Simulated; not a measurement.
# As4B2Rb6, PBE: a self-consistent calculation at fixed positions

Program: an electronic-structure code (development build), plane waves with its own PAW datasets. The cell matches entry 8103899 of the Crystallography Open Database, at 0.991 times its volume per atom.

## Input

Lengths are in Å, energies in eV and positions fractional. Keys for the starting density, mixing and convergence are left out.

```yaml
crystal:
  lattice:
    - [4.871638, 4.707571, 0.0]
    - [4.871638, -4.707571, 0.0]
    - [3.459939, 0.0, -8.977373]
  atoms:
    - { symbol: As, position: [0.0956, 0.6534, 0.6431] }
    - { symbol: As, position: [0.3466, 0.9044, 0.8569] }
    - { symbol: As, position: [0.9044, 0.3466, 0.3569] }
    - { symbol: As, position: [0.6534, 0.0956, 0.1431] }
    - { symbol: B, position: [0.22, 0.78, 0.75] }
    - { symbol: B, position: [0.78, 0.22, 0.25] }
    - { symbol: Rb, position: [0.1523, 0.8477, 0.25] }
    - { symbol: Rb, position: [0.8477, 0.1523, 0.75] }
    - { symbol: Rb, position: [0.346, 0.2414, 0.5181] }
    - { symbol: Rb, position: [0.7586, 0.654, 0.9819] }
    - { symbol: Rb, position: [0.654, 0.7586, 0.4819] }
    - { symbol: Rb, position: [0.2414, 0.346, 0.0181] }
kpoints:
  mp_grid: { grid: [3, 3, 2], shift: [0.5, 0.5, 0.5] }
magnetization:
  spin_polarized: false
scf:
  occupations: { method: fermi_dirac }
  lower_state_search: "off"
hamiltonian:
  pseudopotentials: { kind: paw }
  xc: pbe
basis:
  ecutwfc: 420
```

## Result

- Free energy: -39344.2766 eV per cell, -3278.6897 eV per atom (its zero depends on the PAW datasets)
- Energy extrapolated to zero smearing: -39344.2765 eV per cell
- Valence electrons: 120
- k-points at the start of the run: 6
- Spin: not polarised

Electrons near each atom are the smooth valence density's integral over a sphere (radii in Å: As 1.40, B 1.15, Rb 1.40). The spheres may overlap, only waves up to 11 Å⁻¹ are summed, and the values aren't ionic charges.

| Atom | Electrons |
|---|---|
| As 1 | 14.27 |
| As 2 | 14.27 |
| As 3 | 14.27 |
| As 4 | 14.27 |
| B 5 | 2.98 |
| B 6 | 2.98 |
| Rb 7 | 7.46 |
| Rb 8 | 7.46 |
| Rb 9 | 7.47 |
| Rb 10 | 7.47 |
| Rb 11 | 7.47 |
| Rb 12 | 7.47 |

Long-wave Fourier components of the smooth valence density, as its integral over the cell times exp(-iG·r), in electrons:

| h k l | d, Å | Re | Im |
|---|---|---|---|
| 0 1 0 | 6.540 | 9.01 | 0.00 |
| 1 0 0 | 6.540 | 9.01 | 0.00 |
| 0 1 1 | 6.089 | -7.79 | 0.00 |
| 1 0 1 | 6.089 | 7.79 | 0.00 |
| 0 1 -1 | 4.735 | 35.9 | 0.00 |
| 1 0 -1 | 4.735 | -35.9 | 0.00 |
| 1 -1 0 | 4.708 | -36.0 | 0.00 |
| 1 1 0 | 4.546 | -4.81 | 0.00 |
| 0 0 2 | 4.489 | -3.92 | 0.00 |
| 0 1 2 | 4.249 | -13.4 | 0.00 |
| 1 0 2 | 4.249 | -13.4 | 0.00 |
| 1 -1 1 | 4.169 | 5.58 | 0.00 |
| 1 -1 -1 | 4.169 | -5.58 | 0.00 |
| 1 1 2 | 3.991 | 15.9 | 0.00 |

This state isn't known to be the ground state.
